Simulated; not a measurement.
# S, PBE: a self-consistent calculation at fixed positions

Program: an electronic-structure code (development build), plane waves with its own PAW datasets. The system is an isolated atom, molecule or cluster in a periodic box.

## Input

Lengths are in Å, energies in eV and positions fractional. Keys for the starting density, mixing and convergence are left out.

```yaml
crystal:
  lattice:
    - [7.432244, 0.0, 0.0]
    - [0.0, 6.93358, 0.0]
    - [0.0, 0.0, 8.19776]
  atoms:
    - { symbol: S, position: [0.051468, 0.557026, 0.493236] }
kpoints:
  mp_grid: { grid: [1, 1, 1], shift: [0.0, 0.0, 0.0] }
magnetization:
  spin_polarized: false
scf:
  occupations: { method: fermi_dirac }
  lower_state_search: "off"
hamiltonian:
  pseudopotentials: { kind: paw }
  xc: pbe
basis:
  ecutwfc: 420
```

## Result

- Free energy: -898.3362 eV per cell, -898.3362 eV per atom (its zero depends on the PAW datasets)
- Energy extrapolated to zero smearing: -898.1452 eV per cell
- Valence electrons: 6
- k-points at the start of the run: 1
- Spin: not polarised

Electrons near each atom are the smooth valence density's integral over a sphere (radii in Å: S 1.32). The spheres may overlap, only waves up to 11 Å⁻¹ are summed, and the values aren't ionic charges.

| Atom | Electrons |
|---|---|
| S 1 | 4.70 |

Long-wave Fourier components of the smooth valence density, as its integral over the cell times exp(-iG·r), in electrons:

| h k l | d, Å | Re | Im |
|---|---|---|---|
| 0 0 1 | 8.198 | -5.30 | -0.23 |
| 1 0 0 | 7.432 | 4.90 | -1.64 |
| 0 1 0 | 6.934 | -4.73 | 1.77 |
| 1 0 1 | 5.506 | -4.40 | 1.27 |
| 1 0 -1 | 5.506 | -4.27 | 1.64 |
| 0 1 1 | 5.294 | 4.26 | -1.39 |
| 0 1 -1 | 5.294 | 4.13 | -1.75 |
| 1 1 0 | 5.070 | -3.39 | 2.75 |
| 1 -1 0 | 5.070 | -4.36 | -0.15 |
| 1 1 1 | 4.312 | 3.11 | -2.31 |
| 1 1 -1 | 4.312 | 2.91 | -2.57 |
| 1 -1 1 | 4.312 | 3.87 | 0.30 |
| 1 -1 -1 | 4.312 | 3.88 | -0.03 |
| 0 0 2 | 4.099 | 3.69 | 0.31 |

This state isn't known to be the ground state.
